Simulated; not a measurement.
# Ca2Si4O10, PBE: a self-consistent calculation at fixed positions

Program: an electronic-structure code (development build), plane waves with its own PAW datasets. The cell is strained, with displaced atoms. It was generated, and needn't be a real material.

## Input

Lengths are in Å, energies in eV and positions fractional. Keys for the starting density, mixing and convergence are left out.

```yaml
crystal:
  lattice:
    - [-6.480744, -0.110846, -0.040548]
    - [-1.288986, -4.25795, 3.087204]
    - [-1.146819, 4.129298, 2.962876]
  atoms:
    - { symbol: Ca, position: [0.750567, 0.825554, 0.670622] }
    - { symbol: Ca, position: [0.25, 0.160066, 0.332811] }
    - { symbol: Si, position: [0.500648, 0.499346, 0.997142] }
    - { symbol: Si, position: [0.001584, 0.495136, 0.98387] }
    - { symbol: Si, position: [0.254791, 0.81925, 0.703537] }
    - { symbol: Si, position: [0.757323, 0.181559, 0.3088] }
    - { symbol: O, position: [0.239618, 0.43515, 0.070302] }
    - { symbol: O, position: [0.756863, 0.557452, 0.947162] }
    - { symbol: O, position: [0.083994, 0.132264, 0.775611] }
    - { symbol: O, position: [0.409376, 0.740863, 0.368868] }
    - { symbol: O, position: [0.908841, 0.859287, 0.22221] }
    - { symbol: O, position: [0.593367, 0.252322, 0.623396] }
    - { symbol: O, position: [0.610114, 0.19952, 0.089676] }
    - { symbol: O, position: [0.890155, 0.380677, 0.293404] }
    - { symbol: O, position: [0.403622, 0.790728, 0.890669] }
    - { symbol: O, position: [0.106809, 0.606099, 0.712881] }
kpoints:
  mp_grid: { grid: [3, 4, 4], shift: [0.0, 0.5, 0.5] }
magnetization:
  spin_polarized: false
scf:
  occupations: { method: fermi_dirac }
  lower_state_search: "off"
hamiltonian:
  pseudopotentials: { kind: paw }
  xc: pbe
basis:
  ecutwfc: 420
```

## Result

- Free energy: -11870.6105 eV per cell, -741.9132 eV per atom (its zero depends on the PAW datasets)
- Energy extrapolated to zero smearing: -11870.6105 eV per cell
- Valence electrons: 96
- k-points at the start of the run: 24
- Spin: not polarised

Electrons near each atom are the smooth valence density's integral over a sphere (radii in Å: Ca 1.40, Si 1.40, O 0.95). The spheres may overlap, only waves up to 11 Å⁻¹ are summed, and the values aren't ionic charges.

| Atom | Electrons |
|---|---|
| Ca 1 | 8.61 |
| Ca 2 | 8.61 |
| Si 3 | 5.51 |
| Si 4 | 6.61 |
| Si 5 | 7.11 |
| Si 6 | 7.40 |
| O 7 | 5.94 |
| O 8 | 6.02 |
| O 9 | 5.86 |
| O 10 | 5.82 |
| O 11 | 5.85 |
| O 12 | 5.85 |
| O 13 | 5.93 |
| O 14 | 5.96 |
| O 15 | 6.03 |
| O 16 | 5.94 |

Long-wave Fourier components of the smooth valence density, as its integral over the cell times exp(-iG·r), in electrons:

| h k l | d, Å | Re | Im |
|---|---|---|---|
| 1 0 0 | 6.026 | 0.69 | 0.82 |
| 0 1 0 | 4.982 | -3.63 | -0.09 |
| 0 0 1 | 4.845 | 5.93 | 0.18 |
| 1 1 0 | 4.617 | -3.88 | -0.83 |
| 1 0 1 | 4.434 | -2.13 | 0.31 |
| 0 1 -1 | 4.191 | 1.67 | 0.21 |
| 1 1 -1 | 3.474 | 1.46 | 0.57 |
| 1 -1 1 | 3.407 | -1.32 | -0.08 |
| 1 -1 0 | 3.357 | -1.61 | 0.56 |
| 1 0 -1 | 3.345 | 1.03 | 0.71 |
| 1 1 1 | 3.225 | -1.04 | 0.19 |
| 2 1 0 | 3.034 | -15.4 | 0.61 |
| 0 1 1 | 3.032 | -16.7 | 0.01 |
| 2 0 0 | 3.013 | -8.62 | -0.08 |

This state isn't known to be the ground state.
